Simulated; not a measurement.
# KRh2P2, PBE: a self-consistent calculation at fixed positions

Program: an electronic-structure code (development build), plane waves with its own PAW datasets. The cell matches entry 7222913 of the Crystallography Open Database, at 1.042 times its volume per atom.

## Input

Lengths are in Å, energies in eV and positions fractional. Keys for the starting density, mixing and convergence are left out.

```yaml
crystal:
  lattice:
    - [0.0, 3.937589, 0.0]
    - [3.937589, 0.0, 0.0]
    - [1.968794, 1.968794, -6.582586]
  atoms:
    - { symbol: K, position: [0.0, 0.0, 0.0] }
    - { symbol: Rh, position: [0.75, 0.25, 0.5] }
    - { symbol: Rh, position: [0.25, 0.75, 0.5] }
    - { symbol: P, position: [0.36, 0.36, 0.28] }
    - { symbol: P, position: [0.64, 0.64, 0.72] }
kpoints:
  mp_grid: { grid: [5, 5, 3], shift: [0.5, 0.5, 0.5] }
magnetization:
  spin_polarized: false
scf:
  occupations: { method: fermi_dirac }
  lower_state_search: "off"
hamiltonian:
  pseudopotentials: { kind: paw }
  xc: pbe
basis:
  ecutwfc: 420
```

## Result

- Free energy: -15858.2960 eV per cell, -3171.6592 eV per atom (its zero depends on the PAW datasets)
- Energy extrapolated to zero smearing: -15858.2702 eV per cell
- Valence electrons: 53
- k-points at the start of the run: 24
- Spin: not polarised

Electrons near each atom are the smooth valence density's integral over a sphere (radii in Å: K 1.40, Rh 1.40, P 1.39). The spheres may overlap, only waves up to 11 Å⁻¹ are summed, and the values aren't ionic charges.

| Atom | Electrons |
|---|---|
| K 1 | 7.86 |
| Rh 2 | 16.37 |
| Rh 3 | 16.37 |
| P 4 | 4.63 |
| P 5 | 4.63 |

Long-wave Fourier components of the smooth valence density, as its integral over the cell times exp(-iG·r), in electrons:

| h k l | d, Å | Re | Im |
|---|---|---|---|
| 0 0 1 | 6.583 | -24.5 | 0.00 |
| 0 1 0 | 3.772 | 2.68 | 0.00 |
| 0 1 1 | 3.772 | 2.67 | 0.00 |
| 1 0 0 | 3.772 | 2.68 | 0.00 |
| 1 0 1 | 3.772 | 2.67 | 0.00 |
| 0 0 2 | 3.291 | 24.3 | 0.00 |
| 0 1 2 | 2.931 | 7.75 | 0.00 |
| 0 1 -1 | 2.931 | 7.75 | 0.00 |
| 1 0 2 | 2.931 | 7.75 | 0.00 |
| 1 0 -1 | 2.931 | 7.75 | 0.00 |
| 1 1 1 | 2.784 | -12.3 | 0.00 |
| 1 -1 0 | 2.784 | -12.3 | 0.00 |
| 1 1 0 | 2.564 | 22.3 | 0.00 |
| 1 1 2 | 2.564 | 22.3 | 0.00 |

This state isn't known to be the ground state.
